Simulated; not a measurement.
# IF2, PBE: a self-consistent calculation at fixed positions

Program: an electronic-structure code (development build), plane waves with its own PAW datasets. The cell is a known structure type with other elements put in, at an estimated volume. It was generated, and needn't be a real material.

## Input

Lengths are in Å, energies in eV and positions fractional. Keys for the starting density, mixing and convergence are left out.

```yaml
crystal:
  lattice:
    - [0.0, 3.065786, 3.065786]
    - [3.065786, 0.0, 3.065786]
    - [3.065786, 3.065786, 0.0]
  atoms:
    - { symbol: I, position: [0.0, 0.0, 0.0] }
    - { symbol: F, position: [0.25, 0.25, 0.25] }
    - { symbol: F, position: [0.75, 0.75, 0.75] }
kpoints:
  mp_grid: { grid: [5, 5, 5], shift: [0.0, 0.0, 0.0] }
magnetization:
  spin_polarized: false
scf:
  occupations: { method: fermi_dirac }
  lower_state_search: "off"
hamiltonian:
  pseudopotentials: { kind: paw }
  xc: pbe
basis:
  ecutwfc: 420
```

## Result

- Free energy: -9125.3241 eV per cell, -3041.7747 eV per atom (its zero depends on the PAW datasets)
- Energy extrapolated to zero smearing: -9125.2479 eV per cell
- Valence electrons: 31
- k-points at the start of the run: 10
- Spin: not polarised

Electrons near each atom are the smooth valence density's integral over a sphere (radii in Å: I 1.40, F 0.96). The spheres may overlap, only waves up to 11 Å⁻¹ are summed, and the values aren't ionic charges.

| Atom | Electrons |
|---|---|
| I 1 | 14.60 |
| F 2 | 6.54 |
| F 3 | 6.54 |

Long-wave Fourier components of the smooth valence density, as its integral over the cell times exp(-iG·r), in electrons:

| h k l | d, Å | Re | Im |
|---|---|---|---|
| 0 1 0 | 3.540 | 11.2 | 0.00 |
| 1 0 0 | 3.540 | 11.2 | 0.00 |
| 0 0 1 | 3.540 | 11.2 | 0.00 |
| 1 1 1 | 3.540 | 11.2 | 0.00 |
| 0 1 1 | 3.066 | -0.87 | 0.00 |
| 1 0 1 | 3.066 | -0.87 | 0.00 |
| 1 1 0 | 3.066 | -0.87 | 0.00 |
| 0 1 -1 | 2.168 | 15.7 | 0.00 |
| 1 0 -1 | 2.168 | 15.7 | 0.00 |
| 1 1 2 | 2.168 | 15.7 | 0.00 |
| 1 2 1 | 2.168 | 15.7 | 0.00 |
| 1 -1 0 | 2.168 | 15.7 | 0.00 |
| 2 1 1 | 2.168 | 15.7 | 0.00 |
| 0 2 1 | 1.849 | 5.87 | 0.00 |

This state isn't known to be the ground state.
